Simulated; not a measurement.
# SrCl2, r2SCAN50: a self-consistent calculation at fixed positions

Program: an electronic-structure code (development build), plane waves with its own PAW datasets. The cell is a known structure type with other elements put in, at an estimated volume. It was generated, and needn't be a real material.

## Input

Lengths are in Å, energies in eV and positions fractional. Keys for the starting density, mixing and convergence are left out.

```yaml
crystal:
  lattice:
    - [0.0, 3.546142, 3.546142]
    - [3.546142, 0.0, 3.546142]
    - [3.546142, 3.546142, 0.0]
  atoms:
    - { symbol: Sr, position: [0.0, 0.0, 0.0] }
    - { symbol: Cl, position: [0.25, 0.25, 0.25] }
    - { symbol: Cl, position: [0.75, 0.75, 0.75] }
kpoints:
  mp_grid: { grid: [3, 3, 3], shift: [0, 0, 0] }
magnetization:
  spin_polarized: false
scf:
  occupations: { method: methfessel_paxton, width: 0.022 }
hamiltonian:
  pseudopotentials: { kind: paw }
  xc: r2scan50
basis:
  ecutwfc: 500
```

## Result

The hybrid ran on the mesh above. Its free energy and density were then corrected to a 5×5×5 mesh, by adding the change that an r2SCAN run showed between the two meshes.

- Free energy: -5729.7573 eV per cell, -1909.9191 eV per atom (its zero depends on the PAW datasets)
- Valence electrons: 24
- k-points at the start of the run: 4
- Spin: not polarised

Electrons near each atom are the smooth valence density's integral over a sphere (radii in Å: Sr 1.40, Cl 1.28). The spheres may overlap, only waves up to 11 Å⁻¹ are summed, and the values aren't ionic charges.

| Atom | Electrons |
|---|---|
| Sr 1 | 7.90 |
| Cl 2 | 6.28 |
| Cl 3 | 6.28 |

Long-wave Fourier components of the smooth valence density, as its integral over the cell times exp(-iG·r), in electrons:

| h k l | d, Å | Re | Im |
|---|---|---|---|
| 1 1 1 | 4.095 | 6.14 | 0.00 |
| 0 0 1 | 4.095 | 6.14 | 0.00 |
| 0 1 0 | 4.095 | 6.14 | 0.00 |
| 1 0 0 | 4.095 | 6.14 | 0.00 |
| 0 1 1 | 3.546 | -3.32 | 0.00 |
| 1 0 1 | 3.546 | -3.32 | 0.00 |
| 1 1 0 | 3.546 | -3.32 | 0.00 |
| 1 1 2 | 2.507 | 8.81 | 0.00 |
| 1 2 1 | 2.507 | 8.81 | 0.00 |
| 1 -1 0 | 2.507 | 8.81 | 0.00 |
| 2 1 1 | 2.507 | 8.81 | 0.00 |
| 0 1 -1 | 2.507 | 8.81 | 0.00 |
| 1 0 -1 | 2.507 | 8.81 | 0.00 |
| 1 2 2 | 2.138 | 2.71 | 0.00 |

This state isn't known to be the ground state.
